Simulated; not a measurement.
# Pr2Lu2Ga6, r2SCAN: a self-consistent calculation at fixed positions

Program: an electronic-structure code (development build), plane waves with its own PAW datasets. The cell is a known structure type with other elements put in, at an estimated volume. It was generated, and needn't be a real material.

## Input

Lengths are in Å, energies in eV and positions fractional. Keys for the starting density, mixing and convergence are left out.

```yaml
crystal:
  lattice:
    - [3.799884, 0.0, 0.0]
    - [1.899942, -6.164898, 0.0]
    - [0.0, 0.0, -9.359298]
  atoms:
    - { symbol: Pr, position: [0.74823, 0.50354, 0.75] }
    - { symbol: Pr, position: [0.25177, 0.49646, 0.25] }
    - { symbol: Lu, position: [0.0, 0.0, 0.0] }
    - { symbol: Lu, position: [0.0, 0.0, 0.5] }
    - { symbol: Ga, position: [0.35622, 0.28756, 0.93766] }
    - { symbol: Ga, position: [0.64378, 0.71244, 0.43766] }
    - { symbol: Ga, position: [0.64378, 0.71244, 0.06234] }
    - { symbol: Ga, position: [0.35622, 0.28756, 0.56234] }
    - { symbol: Ga, position: [0.08646, 0.82708, 0.75] }
    - { symbol: Ga, position: [0.91354, 0.17292, 0.25] }
kpoints:
  mp_grid: { grid: [5, 3, 2], shift: [0.5, 0.0, 0.0] }
magnetization:
  spin_polarized: false
scf:
  occupations: { method: fermi_dirac }
  lower_state_search: standard
hamiltonian:
  pseudopotentials: { kind: paw }
  xc: r2scan
basis:
  ecutwfc: 500
```

## Result

- Free energy: -66121.9563 eV per cell, -6612.1956 eV per atom (its zero depends on the PAW datasets)
- Energy extrapolated to zero smearing: -66121.5875 eV per cell
- Valence electrons: 154
- k-points at the start of the run: 16
- Spin: not polarised

Electrons near each atom are the smooth valence density's integral over a sphere (radii in Å: Pr 1.40, Lu 1.40, Ga 1.40). The spheres may overlap, only waves up to 11 Å⁻¹ are summed, and the values aren't ionic charges.

| Atom | Electrons |
|---|---|
| Pr 1 | 10.54 |
| Pr 2 | 10.54 |
| Lu 3 | 23.25 |
| Lu 4 | 23.25 |
| Ga 5 | 12.11 |
| Ga 6 | 12.11 |
| Ga 7 | 12.11 |
| Ga 8 | 12.11 |
| Ga 9 | 12.25 |
| Ga 10 | 12.25 |

Long-wave Fourier components of the smooth valence density, as its integral over the cell times exp(-iG·r), in electrons:

| h k l | d, Å | Re | Im |
|---|---|---|---|
| 0 1 0 | 6.165 | 24.2 | 0.00 |
| 0 1 1 | 5.148 | -3.62 | 0.00 |
| 0 1 -1 | 5.148 | 3.62 | 0.00 |
| 0 0 2 | 4.680 | 33.3 | 0.00 |
| 0 1 2 | 3.727 | 36.9 | 0.00 |
| 0 1 -2 | 3.727 | 36.9 | 0.00 |
| 1 0 0 | 3.631 | 30.2 | 0.00 |
| 1 1 0 | 3.631 | 30.2 | 0.00 |
| 1 0 1 | 3.385 | 8.71 | 0.00 |
| 1 0 -1 | 3.385 | -8.71 | 0.00 |
| 1 1 1 | 3.385 | -8.71 | 0.00 |
| 1 1 -1 | 3.385 | 8.71 | 0.00 |
| 0 2 0 | 3.082 | 2.98 | 0.00 |
| 0 2 1 | 2.928 | -20.5 | 0.00 |

This state isn't known to be the ground state.
